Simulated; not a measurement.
# Sb, r2SCAN: a self-consistent calculation at fixed positions

Program: an electronic-structure code (development build), plane waves with its own PAW datasets. The system is an isolated atom, molecule or cluster in a periodic box.

## Input

Lengths are in Å, energies in eV and positions fractional. Keys for the starting density, mixing and convergence are left out.

```yaml
crystal:
  lattice:
    - [10.769453, 0.0, 0.0]
    - [0.0, 11.782922, 0.0]
    - [0.0, 0.0, 9.823255]
  atoms:
    - { symbol: Sb, position: [0.58319, 0.535862, 0.938474] }
kpoints:
  mp_grid: { grid: [1, 1, 1], shift: [0.0, 0.0, 0.0] }
magnetization:
  spin_polarized: false
scf:
  occupations: { method: fermi_dirac, width: 0.0416 }
  lower_state_search: "off"
hamiltonian:
  pseudopotentials: { kind: paw }
  xc: r2scan
basis:
  ecutwfc: 500
```

## Result

- Free energy: -6494.7586 eV per cell, -6494.7586 eV per atom (its zero depends on the PAW datasets)
- Energy extrapolated to zero smearing: -6494.6721 eV per cell
- Valence electrons: 15
- k-points at the start of the run: 1
- Spin: not polarised

Electrons near each atom are the smooth valence density's integral over a sphere (radii in Å: Sb 1.40). The spheres may overlap, only waves up to 11 Å⁻¹ are summed, and the values aren't ionic charges.

| Atom | Electrons |
|---|---|
| Sb 1 | 12.78 |

Long-wave Fourier components of the smooth valence density, as its integral over the cell times exp(-iG·r), in electrons:

| h k l | d, Å | Re | Im |
|---|---|---|---|
| 0 1 0 | 11.783 | -14.0 | 3.20 |
| 1 0 0 | 10.770 | -12.3 | 7.10 |
| 0 0 1 | 9.823 | 13.0 | 5.30 |
| 1 1 0 | 7.949 | 9.98 | -9.26 |
| 1 -1 0 | 7.949 | 13.0 | -3.99 |
| 0 1 1 | 7.545 | -13.3 | -2.16 |
| 0 1 -1 | 7.545 | -11.0 | 7.74 |
| 1 0 1 | 7.258 | -13.2 | 1.81 |
| 1 0 -1 | 7.258 | -8.21 | 10.5 |
| 1 1 1 | 6.179 | 12.0 | -4.54 |
| 1 1 -1 | 6.179 | 5.43 | -11.6 |
| 1 -1 1 | 6.179 | 12.8 | 1.14 |
| 1 -1 -1 | 6.179 | 9.95 | -8.11 |
| 0 2 0 | 5.891 | 11.4 | -5.51 |

This state isn't known to be the ground state.
